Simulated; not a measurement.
# Sb2Zn2Ga2, PBE: a self-consistent calculation at fixed positions

Program: an electronic-structure code (development build), plane waves with its own PAW datasets. The cell is a known structure type with other elements put in, then strained and with its atoms displaced. It was generated, and needn't be a real material.

## Input

Lengths are in Å, energies in eV and positions fractional. Keys for the starting density, mixing and convergence are left out.

```yaml
crystal:
  lattice:
    - [2.210284, 3.746707, -0.209007]
    - [-2.206662, 3.744616, -0.091885]
    - [-0.188343, -0.279358, 7.322937]
  atoms:
    - { symbol: Sb, position: [0.011629, 0.971416, 0.254432] }
    - { symbol: Sb, position: [0.003057, 0.985071, 0.773808] }
    - { symbol: Zn, position: [0.360971, 0.355056, 0.09677] }
    - { symbol: Zn, position: [0.655983, 0.666132, 0.590359] }
    - { symbol: Ga, position: [0.329, 0.279927, 0.469365] }
    - { symbol: Ga, position: [0.616218, 0.734924, 0.974661] }
kpoints:
  mp_grid: { grid: [5, 5, 3], shift: [0.5, 0.5, 0.5] }
magnetization:
  spin_polarized: false
scf:
  occupations: { method: fermi_dirac }
  lower_state_search: "off"
hamiltonian:
  pseudopotentials: { kind: paw }
  xc: pbe
basis:
  ecutwfc: 420
```

## Result

- Free energy: -27171.6411 eV per cell, -4528.6068 eV per atom (its zero depends on the PAW datasets)
- Energy extrapolated to zero smearing: -27171.5869 eV per cell
- Valence electrons: 80
- k-points at the start of the run: 38
- Spin: not polarised

Electrons near each atom are the smooth valence density's integral over a sphere (radii in Å: Sb 1.40, Zn 1.40, Ga 1.40). The spheres may overlap, only waves up to 11 Å⁻¹ are summed, and the values aren't ionic charges.

| Atom | Electrons |
|---|---|
| Sb 1 | 13.15 |
| Sb 2 | 13.07 |
| Zn 3 | 11.39 |
| Zn 4 | 11.28 |
| Ga 5 | 12.00 |
| Ga 6 | 12.09 |

Long-wave Fourier components of the smooth valence density, as its integral over the cell times exp(-iG·r), in electrons:

| h k l | d, Å | Re | Im |
|---|---|---|---|
| 0 0 1 | 7.298 | 1.45 | -0.91 |
| 0 1 0 | 3.803 | 7.38 | 3.69 |
| 1 0 0 | 3.796 | -2.77 | -2.51 |
| 1 1 0 | 3.737 | 0.80 | 0.87 |
| 0 0 2 | 3.649 | 5.89 | -6.66 |
| 1 0 -1 | 3.491 | 9.30 | 2.54 |
| 1 1 -1 | 3.437 | -7.48 | 0.99 |
| 0 1 1 | 3.380 | -9.36 | 7.45 |
| 0 1 -1 | 3.366 | 12.0 | 5.57 |
| 1 0 1 | 3.257 | -12.8 | 2.98 |
| 1 1 1 | 3.226 | 16.3 | -0.19 |
| 1 0 -2 | 2.750 | -31.0 | -8.33 |
| 1 1 -2 | 2.719 | -29.5 | -6.77 |
| 0 1 2 | 2.640 | -20.2 | 8.84 |

This state isn't known to be the ground state.
